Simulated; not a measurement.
# Ga4Ba4Pd4, PBE: a self-consistent calculation at fixed positions

Program: an electronic-structure code (development build), plane waves with its own PAW datasets. The cell is a known structure type with other elements put in, then strained and with its atoms displaced. It was generated, and needn't be a real material.

## Input

Lengths are in Å, energies in eV and positions fractional. Keys for the starting density, mixing and convergence are left out.

```yaml
crystal:
  lattice:
    - [6.598928, -0.001614, -0.00131]
    - [-0.001614, 6.602678, 0.003539]
    - [-0.00131, 0.003539, 6.613164]
  atoms:
    - { symbol: Ga, position: [0.822753, 0.822801, 0.843914] }
    - { symbol: Ga, position: [0.643354, 0.165245, 0.318442] }
    - { symbol: Ga, position: [0.38093, 0.659261, 0.150222] }
    - { symbol: Ga, position: [0.162784, 0.360446, 0.620806] }
    - { symbol: Ba, position: [0.09084, 0.137665, 0.142161] }
    - { symbol: Ba, position: [0.356011, 0.854859, 0.639504] }
    - { symbol: Ba, position: [0.635851, 0.353768, 0.843704] }
    - { symbol: Ba, position: [0.846326, 0.639842, 0.375552] }
    - { symbol: Pd, position: [0.415415, 0.425895, 0.405721] }
    - { symbol: Pd, position: [0.061198, 0.603687, 0.9442] }
    - { symbol: Pd, position: [0.929053, 0.115545, 0.563852] }
    - { symbol: Pd, position: [0.638687, 0.934902, 0.105372] }
kpoints:
  mp_grid: { grid: [3, 3, 3], shift: [0.0, 0.5, 0.5] }
magnetization:
  spin_polarized: false
scf:
  occupations: { method: fermi_dirac }
  lower_state_search: "off"
hamiltonian:
  pseudopotentials: { kind: paw }
  xc: pbe
basis:
  ecutwfc: 420
```

## Result

- Free energy: -66826.1433 eV per cell, -5568.8453 eV per atom (its zero depends on the PAW datasets)
- Energy extrapolated to zero smearing: -66826.0138 eV per cell
- Valence electrons: 164
- k-points at the start of the run: 14
- Spin: not polarised

Electrons near each atom are the smooth valence density's integral over a sphere (radii in Å: Ga 1.40, Ba 1.40, Pd 1.40). The spheres may overlap, only waves up to 11 Å⁻¹ are summed, and the values aren't ionic charges.

| Atom | Electrons |
|---|---|
| Ga 1 | 12.50 |
| Ga 2 | 12.75 |
| Ga 3 | 12.26 |
| Ga 4 | 12.45 |
| Ba 5 | 7.43 |
| Ba 6 | 7.39 |
| Ba 7 | 7.43 |
| Ba 8 | 7.46 |
| Pd 9 | 17.65 |
| Pd 10 | 17.43 |
| Pd 11 | 17.47 |
| Pd 12 | 17.80 |

Long-wave Fourier components of the smooth valence density, as its integral over the cell times exp(-iG·r), in electrons:

| h k l | d, Å | Re | Im |
|---|---|---|---|
| 0 0 1 | 6.613 | -1.67 | -8.68 |
| 0 1 0 | 6.603 | -3.05 | -0.43 |
| 1 0 0 | 6.599 | 1.70 | 8.90 |
| 0 1 1 | 4.675 | 0.45 | 34.6 |
| 1 0 -1 | 4.672 | -1.79 | -22.8 |
| 1 0 1 | 4.670 | 4.38 | 39.6 |
| 0 1 -1 | 4.670 | 6.07 | 39.3 |
| 1 -1 0 | 4.669 | 3.91 | 34.8 |
| 1 1 0 | 4.666 | 0.84 | 33.7 |
| 1 -1 -1 | 3.816 | -27.5 | -8.92 |
| 1 1 1 | 3.814 | -14.6 | -1.08 |
| 1 -1 1 | 3.812 | -13.8 | 0.12 |
| 1 1 -1 | 3.812 | -26.2 | 17.7 |
| 0 0 2 | 3.307 | 10.6 | -4.22 |

This state isn't known to be the ground state.
